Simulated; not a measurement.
# Mn8Er4, PBE: a self-consistent calculation at fixed positions

Program: an electronic-structure code (development build), plane waves with its own PAW datasets. The cell is strained, with displaced atoms. It was generated, and needn't be a real material.

## Input

Lengths are in Å, energies in eV and positions fractional. Keys for the starting density, mixing and convergence are left out.

```yaml
crystal:
  lattice:
    - [2.602027, 4.484732, 0.026813]
    - [-2.586131, 4.475554, 0.023465]
    - [0.005466, 0.047386, 8.459562]
  atoms:
    - { symbol: Mn, position: [0.010963, 0.000266, 0.001112] }
    - { symbol: Mn, position: [0.984842, 0.008094, 0.500306] }
    - { symbol: Mn, position: [0.829982, 0.835739, 0.257728] }
    - { symbol: Mn, position: [0.179299, 0.667599, 0.746855] }
    - { symbol: Mn, position: [0.339443, 0.826736, 0.255684] }
    - { symbol: Mn, position: [0.154156, 0.173058, 0.754193] }
    - { symbol: Mn, position: [0.811747, 0.346043, 0.239317] }
    - { symbol: Mn, position: [0.66529, 0.172358, 0.7525] }
    - { symbol: Er, position: [0.352328, 0.327913, 0.072721] }
    - { symbol: Er, position: [0.658506, 0.68011, 0.553013] }
    - { symbol: Er, position: [0.332785, 0.330512, 0.427944] }
    - { symbol: Er, position: [0.653225, 0.682093, 0.945458] }
kpoints:
  mp_grid: { grid: [4, 4, 2], shift: [0.0, 0.5, 0.5] }
magnetization:
  spin_polarized: false
scf:
  occupations: { method: fermi_dirac }
  lower_state_search: "off"
hamiltonian:
  pseudopotentials: { kind: paw }
  xc: pbe
basis:
  ecutwfc: 420
```

## Result

- Free energy: -79531.9230 eV per cell, -6627.6602 eV per atom (its zero depends on the PAW datasets)
- Energy extrapolated to zero smearing: -79530.7349 eV per cell
- Valence electrons: 208
- k-points at the start of the run: 16
- Spin: not polarised

Electrons near each atom are the smooth valence density's integral over a sphere (radii in Å: Mn 1.40, Er 1.40). The spheres may overlap, only waves up to 11 Å⁻¹ are summed, and the values aren't ionic charges.

| Atom | Electrons |
|---|---|
| Mn 1 | 14.61 |
| Mn 2 | 14.61 |
| Mn 3 | 14.67 |
| Mn 4 | 14.57 |
| Mn 5 | 14.67 |
| Mn 6 | 14.59 |
| Mn 7 | 14.67 |
| Mn 8 | 14.59 |
| Er 9 | 20.21 |
| Er 10 | 20.17 |
| Er 11 | 20.20 |
| Er 12 | 20.17 |

Long-wave Fourier components of the smooth valence density, as its integral over the cell times exp(-iG·r), in electrons:

| h k l | d, Å | Re | Im |
|---|---|---|---|
| 0 0 1 | 8.459 | -0.03 | -4.49 |
| 1 0 0 | 4.497 | -4.15 | 1.34 |
| 0 1 0 | 4.483 | 3.82 | 0.65 |
| 1 1 0 | 4.480 | 4.56 | -0.03 |
| 0 0 2 | 4.230 | -0.50 | 0.93 |
| 1 0 1 | 3.982 | -1.58 | 3.27 |
| 1 1 1 | 3.978 | 5.26 | 0.24 |
| 0 1 1 | 3.969 | -1.54 | 1.01 |
| 1 0 -1 | 3.959 | -1.82 | -4.36 |
| 0 1 -1 | 3.954 | 1.22 | -4.36 |
| 1 1 -1 | 3.941 | -1.08 | -4.04 |
| 1 1 2 | 3.093 | -11.8 | -6.00 |
| 1 0 2 | 3.091 | -8.70 | 3.62 |
| 0 1 2 | 3.083 | -8.12 | 6.19 |

This state isn't known to be the ground state.
